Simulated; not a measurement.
# RuO3Sr, r2SCAN: a self-consistent calculation at fixed positions

Program: an electronic-structure code (development build), plane waves with its own PAW datasets. The cell is a known structure type with other elements put in, at an estimated volume. It was generated, and needn't be a real material.

## Input

Lengths are in Å, energies in eV and positions fractional. Keys for the starting density, mixing and convergence are left out.

```yaml
crystal:
  lattice:
    - [3.96205652, 0.0, 0.0]
    - [0.0, 3.96205652, 0.0]
    - [0.0, 0.0, 3.96205652]
  atoms:
    - { symbol: Ru, position: [0.0, 0.0, 0.0], spin: 4.0 }
    - { symbol: O, position: [0.5, 0.0, 0.0] }
    - { symbol: O, position: [0.0, 0.5, 0.0] }
    - { symbol: O, position: [0.0, 0.0, 0.5] }
    - { symbol: Sr, position: [0.5, 0.5, 0.5] }
kpoints:
  mp_grid: { grid: [5, 5, 5], shift: [0.0, 0.0, 0.0] }
magnetization:
  spin_polarized: true
scf:
  occupations: { method: fermi_dirac }
hamiltonian:
  pseudopotentials: { kind: paw }
  xc: r2scan
basis:
  ecutwfc: 500
```

## Result

- Free energy: -11153.9300 eV per cell, -2230.7860 eV per atom (its zero depends on the PAW datasets)
- Energy extrapolated to zero smearing: -11153.9101 eV per cell
- Valence electrons: 44
- k-points at the start of the run: 10
- Spin: collinear
- Total spin moment of the cell: about 2.2 μB

Electrons near each atom are the smooth valence density's integral over a sphere (radii in Å: Ru 1.40, O 0.95, Sr 1.40). The spheres may overlap, only waves up to 11 Å⁻¹ are summed, and the values aren't ionic charges. The spin moments are the program's own, from other spheres that don't overlap.

| Atom | Electrons | Spin moment, μB |
|---|---|---|
| Ru 1 | 15.71 | 1.24 |
| O 2 | 5.75 | 0.18 |
| O 3 | 5.75 | 0.18 |
| O 4 | 5.75 | 0.18 |
| Sr 5 | 8.00 | 0.00 |

Long-wave Fourier components of the smooth valence density, as its integral over the cell times exp(-iG·r), in electrons:

| h k l | d, Å | Re | Im |
|---|---|---|---|
| 0 0 1 | 3.962 | 10.6 | 0.00 |
| 0 1 0 | 3.962 | 10.6 | 0.00 |
| 1 0 0 | 3.962 | 10.6 | 0.00 |
| 0 1 1 | 2.802 | 8.78 | 0.00 |
| 0 1 -1 | 2.802 | 8.78 | 0.00 |
| 1 0 1 | 2.802 | 8.78 | 0.00 |
| 1 0 -1 | 2.802 | 8.78 | 0.00 |
| 1 1 0 | 2.802 | 8.78 | 0.00 |
| 1 -1 0 | 2.802 | 8.78 | 0.00 |
| 1 1 1 | 2.288 | -6.77 | 0.00 |
| 1 1 -1 | 2.288 | -6.77 | 0.00 |
| 1 -1 1 | 2.288 | -6.77 | 0.00 |
| 1 -1 -1 | 2.288 | -6.77 | 0.00 |
| 0 0 2 | 1.981 | 16.8 | 0.00 |

This state isn't known to be the ground state.
